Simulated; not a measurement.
# Si2PtLa, a composed functional: a self-consistent calculation at fixed positions

Program: an electronic-structure code (development build), plane waves with its own PAW datasets. The cell is a crystal's, with a point defect. It was generated, and needn't be a real material.

## Input

Lengths are in Å, energies in eV and positions fractional. Keys for the starting density, mixing and convergence are left out.

```yaml
crystal:
  lattice:
    - [-0.011822, 4.308867, 0.001844]
    - [4.348669, -0.011822, -0.010823]
    - [2.18083, 2.146409, -4.968987]
  atoms:
    - { symbol: Si, position: [0.367428, 0.357065, 0.187764] }
    - { symbol: Si, position: [0.63656, 0.573223, 0.771629] }
    - { symbol: Pt, position: [0.726603, 0.210938, 0.510498] }
    - { symbol: La, position: [0.053526, 0.998287, 0.989011] }
kpoints:
  mp_grid: { grid: [3, 3, 2], shift: [0, 0, 0] }
magnetization:
  spin_polarized: false
scf:
  occupations: { method: fermi_dirac }
hamiltonian:
  pseudopotentials: { kind: paw }
  xc: { exchange: pbesol, correlation: pbesol, exx: { coeff: 0.287 } }
basis:
  ecutwfc: 420
```

## Result

The hybrid ran on the mesh above. Its free energy and density were then corrected to a 5×5×4 mesh, by adding the change that a PBEsol run showed between the two meshes.

- Free energy: -19877.1922 eV per cell, -4969.2980 eV per atom (its zero depends on the PAW datasets)
- Valence electrons: 37
- k-points at the start of the run: 10
- Spin: not polarised

Electrons near each atom are the smooth valence density's integral over a sphere (radii in Å: Si 1.40, Pt 1.40, La 1.40). The spheres may overlap, only waves up to 11 Å⁻¹ are summed, and the values aren't ionic charges.

| Atom | Electrons |
|---|---|
| Si 1 | 3.51 |
| Si 2 | 3.56 |
| Pt 3 | 17.04 |
| La 4 | 8.16 |

Long-wave Fourier components of the smooth valence density, as the integral over the cell of the density times exp(-iG·r), in electrons:

| h k l | d, Å | Re | Im |
|---|---|---|---|
| 0 0 1 | 4.964 | -6.32 | 1.65 |
| 0 1 1 | 3.991 | 0.47 | 12.6 |
| 0 1 0 | 3.976 | 6.16 | -13.6 |
| 1 0 0 | 3.954 | 0.88 | 11.3 |
| 1 0 1 | 3.951 | 3.23 | -15.3 |
| 1 -1 0 | 3.069 | -5.06 | -0.79 |
| 1 1 1 | 3.052 | -4.58 | -3.80 |
| 0 1 2 | 2.640 | 4.28 | -8.74 |
| 0 1 -1 | 2.627 | 0.49 | 8.71 |
| 1 0 -1 | 2.626 | 5.38 | -10.4 |
| 1 0 2 | 2.624 | 2.97 | 8.76 |
| 1 -1 -1 | 2.615 | 12.4 | -1.61 |
| 1 -1 1 | 2.606 | 12.8 | -2.45 |
| 1 1 2 | 2.604 | 12.6 | 2.18 |

This state isn't known to be the ground state.
